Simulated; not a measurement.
# Ce2, PBE: a self-consistent calculation at fixed positions

Program: an electronic-structure code (development build), plane waves with its own PAW datasets. The cell is strained, with displaced atoms. It was generated, and needn't be a real material.

## Input

Lengths are in Å, energies in eV and positions fractional. Keys for the starting density, mixing and convergence are left out.

```yaml
crystal:
  lattice:
    - [1.62825767, 3.04466836, 0.03782298]
    - [1.54282306, -3.00066391, 0.00570781]
    - [-0.07380819, -0.02804664, -5.29831181]
  atoms:
    - { symbol: Ce, position: [0.1391802, 0.91670711, 0.7491517] }
    - { symbol: Ce, position: [0.89721228, 0.08526475, 0.26354677] }
kpoints:
  mp_grid: { grid: [6, 6, 4], shift: [0.0, 0.5, 0.5] }
magnetization:
  spin_polarized: false
scf:
  occupations: { method: fermi_dirac, width: 0.0136 }
  lower_state_search: "off"
hamiltonian:
  pseudopotentials: { kind: paw }
  xc: pbe
basis:
  ecutwfc: 420
```

## Result

- Free energy: -13151.0884 eV per cell, -6575.5442 eV per atom (its zero depends on the PAW datasets)
- Energy extrapolated to zero smearing: -13151.0867 eV per cell
- Valence electrons: 24
- k-points at the start of the run: 72
- Spin: not polarised

Electrons near each atom are the smooth valence density's integral over a sphere (radii in Å: Ce 1.40). The spheres may overlap, only waves up to 11 Å⁻¹ are summed, and the values aren't ionic charges.

| Atom | Electrons |
|---|---|
| Ce 1 | 9.70 |
| Ce 2 | 9.70 |

Long-wave Fourier components of the smooth valence density, as its integral over the cell times exp(-iG·r), in electrons:

| h k l | d, Å | Re | Im |
|---|---|---|---|
| 0 0 1 | 5.297 | -0.81 | 0.03 |
| 1 -1 0 | 3.022 | 2.60 | -0.28 |
| 1 0 0 | 2.839 | 5.98 | -0.69 |
| 0 1 0 | 2.775 | 6.84 | -0.04 |
| 0 0 2 | 2.648 | -6.96 | 0.56 |
| 1 -1 -1 | 2.636 | -6.77 | 0.46 |
| 1 -1 1 | 2.613 | 6.37 | -0.95 |
| 1 0 -1 | 2.534 | -4.60 | 0.34 |
| 0 1 -1 | 2.478 | 2.76 | 0.09 |
| 1 0 1 | 2.473 | 3.85 | -0.60 |
| 0 1 1 | 2.439 | -3.17 | 0.15 |
| 1 -1 -2 | 2.002 | -0.52 | 0.01 |
| 1 -1 2 | 1.982 | -0.94 | 0.18 |
| 1 0 -2 | 1.966 | -1.77 | 0.06 |

This state isn't known to be the ground state.
